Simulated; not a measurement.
# Mn2Gd, PBE +U: a self-consistent calculation at fixed positions

Program: an electronic-structure code (development build), plane waves with its own PAW datasets. The cell is a known structure type with other elements put in, at an estimated volume. It was generated, and needn't be a real material.

## Input

Lengths are in Å, energies in eV and positions fractional. Keys for the starting density, mixing and convergence are left out.

```yaml
crystal:
  lattice:
    - [3.96640876, 0.0, 0.0]
    - [-1.98320438, 3.43501439, 0.0]
    - [0.0, 0.0, 3.80983989]
  atoms:
    - { symbol: Mn, position: [0.3333, 0.6667, 0.5] }
    - { symbol: Mn, position: [0.6666, 0.3333, 0.5] }
    - { symbol: Gd, position: [0.0, 0.0, 0.0] }
kpoints:
  mp_grid: { grid: [5, 5, 5], shift: [0.0, 0.0, 0.0] }
magnetization:
  spin_polarized: true
scf:
  occupations: { method: fermi_dirac, width: 0.0424 }
hamiltonian:
  pseudopotentials: { kind: paw }
  xc: pbe
  hubbard:
    projectors: all-electron-ortho-atomic
    sites:
      - { species: Gd, l: f, u: 5.24, j: 0.94 }
      - { species: Mn, l: d, u: 2.08, j: 0.68 }
basis:
  ecutwfc: 420
```

## Result

- Free energy: -17126.5685 eV per cell, -5708.8562 eV per atom (its zero depends on the PAW datasets)
- Energy extrapolated to zero smearing: -17126.5608 eV per cell
- Valence electrons: 48
- k-points at the start of the run: 63 (the crystal's symmetry wasn't imposed)
- Spin: collinear
- Total spin moment of the cell: about 7.2 μB

Electrons near each atom are the smooth valence density's integral over a sphere (radii in Å: Mn 1.40, Gd 1.40). The spheres may overlap, only waves up to 11 Å⁻¹ are summed, and the values aren't ionic charges. The spin moments are the program's own, from other spheres that don't overlap.

| Atom | Electrons | Spin moment, μB |
|---|---|---|
| Mn 1 | 14.84 | -2.78 |
| Mn 2 | 14.84 | 2.74 |
| Gd 3 | 15.90 | 7.08 |

Long-wave Fourier components of the smooth valence density, as the integral over the cell of the density times exp(-iG·r), in electrons:

| h k l | d, Å | Re | Im |
|---|---|---|---|
| 0 0 1 | 3.810 | -11.2 | 0.00 |
| 0 1 0 | 3.435 | 0.40 | 0.00 |
| 1 0 0 | 3.435 | 0.40 | 0.00 |
| 1 -1 0 | 3.435 | 0.39 | -0.01 |
| 0 1 1 | 2.551 | 18.1 | -0.01 |
| 0 1 -1 | 2.551 | 18.1 | -0.01 |
| 1 0 1 | 2.551 | 18.1 | 0.01 |
| 1 0 -1 | 2.551 | 18.1 | 0.01 |
| 1 -1 1 | 2.551 | 18.1 | 0.00 |
| 1 -1 -1 | 2.551 | 18.1 | 0.00 |
| 1 1 0 | 1.983 | 21.2 | 0.00 |
| 1 -2 0 | 1.983 | 21.2 | 0.00 |
| 2 -1 0 | 1.983 | 21.2 | 0.01 |
| 0 0 2 | 1.905 | 20.3 | 0.00 |

This state isn't known to be the ground state.
